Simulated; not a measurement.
# Sr4N8Si4, PBE: a self-consistent calculation at fixed positions

Program: an electronic-structure code (development build), plane waves with its own PAW datasets. The cell is a slab in vacuum. It was generated, and needn't be a real material.

## Input

Lengths are in Å, energies in eV and positions fractional. Keys for the starting density, mixing and convergence are left out.

```yaml
crystal:
  lattice:
    - [5.959784, 0.0, 0.0]
    - [-2.179479, -4.95472, 0.0]
    - [0.0, 0.0, 17.45125]
  atoms:
    - { symbol: Sr, position: [0.316354, 0.182664, 0.042869] }
    - { symbol: Sr, position: [0.674214, 0.331558, 0.238149] }
    - { symbol: Sr, position: [0.672737, 0.821064, 0.38537] }
    - { symbol: Sr, position: [0.356404, 0.684311, 0.175279] }
    - { symbol: "N", position: [0.215825, 0.611643, 0.035501] }
    - { symbol: "N", position: [0.781951, 0.919635, 0.241313] }
    - { symbol: "N", position: [0.809513, 0.363904, 0.378315] }
    - { symbol: "N", position: [0.211484, 0.07839, 0.172812] }
    - { symbol: Si, position: [0.089164, 0.075246, 0.261033] }
    - { symbol: Si, position: [0.90595, 0.426315, 0.051476] }
    - { symbol: Si, position: [0.908482, 0.932829, 0.151005] }
    - { symbol: Si, position: [0.100706, 0.571954, 0.351427] }
    - { symbol: "N", position: [0.250249, 0.374946, 0.297644] }
    - { symbol: "N", position: [0.775884, 0.100924, 0.084818] }
    - { symbol: "N", position: [0.78428, 0.610061, 0.113608] }
    - { symbol: "N", position: [0.194312, 0.849822, 0.321987] }
kpoints:
  mp_grid: { grid: [4, 4, 1], shift: [0.5, 0.0, 0.0] }
magnetization:
  spin_polarized: false
scf:
  occupations: { method: fermi_dirac, width: 0.0853 }
  lower_state_search: "off"
hamiltonian:
  pseudopotentials: { kind: paw }
  xc: pbe
basis:
  ecutwfc: 420
```

## Result

- Free energy: -19801.4143 eV per cell, -1237.5884 eV per atom (its zero depends on the PAW datasets)
- Energy extrapolated to zero smearing: -19801.4138 eV per cell
- Valence electrons: 96
- k-points at the start of the run: 8
- Spin: not polarised

Electrons near each atom are the smooth valence density's integral over a sphere (radii in Å: Sr 1.40, N 1.02, Si 1.40). The spheres may overlap, only waves up to 11 Å⁻¹ are summed, and the values aren't ionic charges.

| Atom | Electrons |
|---|---|
| Sr 1 | 8.09 |
| Sr 2 | 8.14 |
| Sr 3 | 7.98 |
| Sr 4 | 8.14 |
| N 5 | 4.80 |
| N 6 | 5.20 |
| N 7 | 4.82 |
| N 8 | 5.26 |
| Si 9 | 6.06 |
| Si 10 | 4.85 |
| Si 11 | 5.92 |
| Si 12 | 5.71 |
| N 13 | 5.07 |
| N 14 | 4.99 |
| N 15 | 5.05 |
| N 16 | 5.21 |

Long-wave Fourier components of the smooth valence density, as its integral over the cell times exp(-iG·r), in electrons:

| h k l | d, Å | Re | Im |
|---|---|---|---|
| 0 0 1 | 17.451 | 18.8 | -67.5 |
| 0 0 2 | 8.726 | -14.9 | -10.0 |
| 0 0 3 | 5.817 | 9.58 | -10.7 |
| 1 0 0 | 5.455 | 2.12 | 0.39 |
| 1 0 1 | 5.207 | 2.53 | -10.5 |
| 1 0 -1 | 5.207 | -2.26 | -7.98 |
| 0 1 0 | 4.955 | 0.50 | 0.26 |
| 0 1 1 | 4.766 | 1.95 | -6.82 |
| 0 1 -1 | 4.766 | -0.94 | -3.40 |
| 1 -1 0 | 4.738 | 0.17 | 1.78 |
| 1 0 2 | 4.626 | -4.08 | -0.75 |
| 1 0 -2 | 4.626 | 5.04 | -3.21 |
| 1 -1 1 | 4.573 | 2.32 | -4.61 |
| 1 -1 -1 | 4.573 | -0.13 | -1.31 |

This state isn't known to be the ground state.
